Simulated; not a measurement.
# Te4Au2Cl2, PBE: a self-consistent calculation at fixed positions

Program: an electronic-structure code (development build), plane waves with its own PAW datasets. The cell is a slab in vacuum. It was generated, and needn't be a real material.

## Input

Lengths are in Å, energies in eV and positions fractional. Keys for the starting density, mixing and convergence are left out.

```yaml
crystal:
  lattice:
    - [4.079414, 0.0, 0.0]
    - [1.958489, 5.758868, 0.0]
    - [0.0, 0.0, 24.50850335]
  atoms:
    - { symbol: Te, position: [0.574514, 0.817143, 0.42714451] }
    - { symbol: Te, position: [0.322243, 0.277177, 0.60954307] }
    - { symbol: Te, position: [0.329605, 0.274232, 0.46509401] }
    - { symbol: Te, position: [0.52627, 0.840427, 0.64187353] }
    - { symbol: Au, position: [0.096186, 0.811326, 0.36084105] }
    - { symbol: Au, position: [0.880957, 0.209278, 0.53992935] }
    - { symbol: Cl, position: [0.82219, 0.338722, 0.35812647] }
    - { symbol: Cl, position: [0.078372, 0.718252, 0.5371568] }
kpoints:
  mp_grid: { grid: [5, 3, 1], shift: [0.5, 0.0, 0.0] }
magnetization:
  spin_polarized: false
scf:
  occupations: { method: fermi_dirac }
hamiltonian:
  pseudopotentials: { kind: paw }
  xc: pbe
basis:
  ecutwfc: 420
```

## Result

- Free energy: -56376.9749 eV per cell, -7047.1219 eV per atom (its zero depends on the PAW datasets)
- Energy extrapolated to zero smearing: -56376.9029 eV per cell
- Valence electrons: 116
- k-points at the start of the run: 8
- Spin: not polarised

Electrons near each atom are the smooth valence density's integral over a sphere (radii in Å: Te 1.40, Au 1.40, Cl 1.28). The spheres may overlap, only waves up to 11 Å⁻¹ are summed, and the values aren't ionic charges.

| Atom | Electrons |
|---|---|
| Te 1 | 14.05 |
| Te 2 | 14.09 |
| Te 3 | 13.97 |
| Te 4 | 13.97 |
| Au 5 | 17.73 |
| Au 6 | 17.88 |
| Cl 7 | 6.09 |
| Cl 8 | 6.14 |

Long-wave Fourier components of the smooth valence density, as its integral over the cell times exp(-iG·r), in electrons:

| h k l | d, Å | Re | Im |
|---|---|---|---|
| 0 0 1 | 24.509 | -93.3 | -1.65 |
| 0 0 2 | 12.254 | 40.4 | 1.42 |
| 0 0 3 | 8.169 | 8.84 | 0.78 |
| 0 0 4 | 6.127 | -28.5 | -3.04 |
| 0 1 0 | 5.759 | 14.5 | -2.89 |
| 0 1 1 | 5.606 | 1.68 | 8.93 |
| 0 1 -1 | 5.606 | -22.8 | 7.41 |
| 0 1 2 | 5.212 | -18.8 | -19.1 |
| 0 1 -2 | 5.212 | 22.1 | -19.4 |
| 0 0 5 | 4.902 | 17.5 | 3.20 |
| 0 1 3 | 4.707 | 27.5 | 23.8 |
| 0 1 -3 | 4.707 | -15.5 | 28.5 |
| 0 1 4 | 4.196 | -22.8 | -18.5 |
| 0 1 -4 | 4.196 | 7.36 | -25.7 |

This state isn't known to be the ground state.
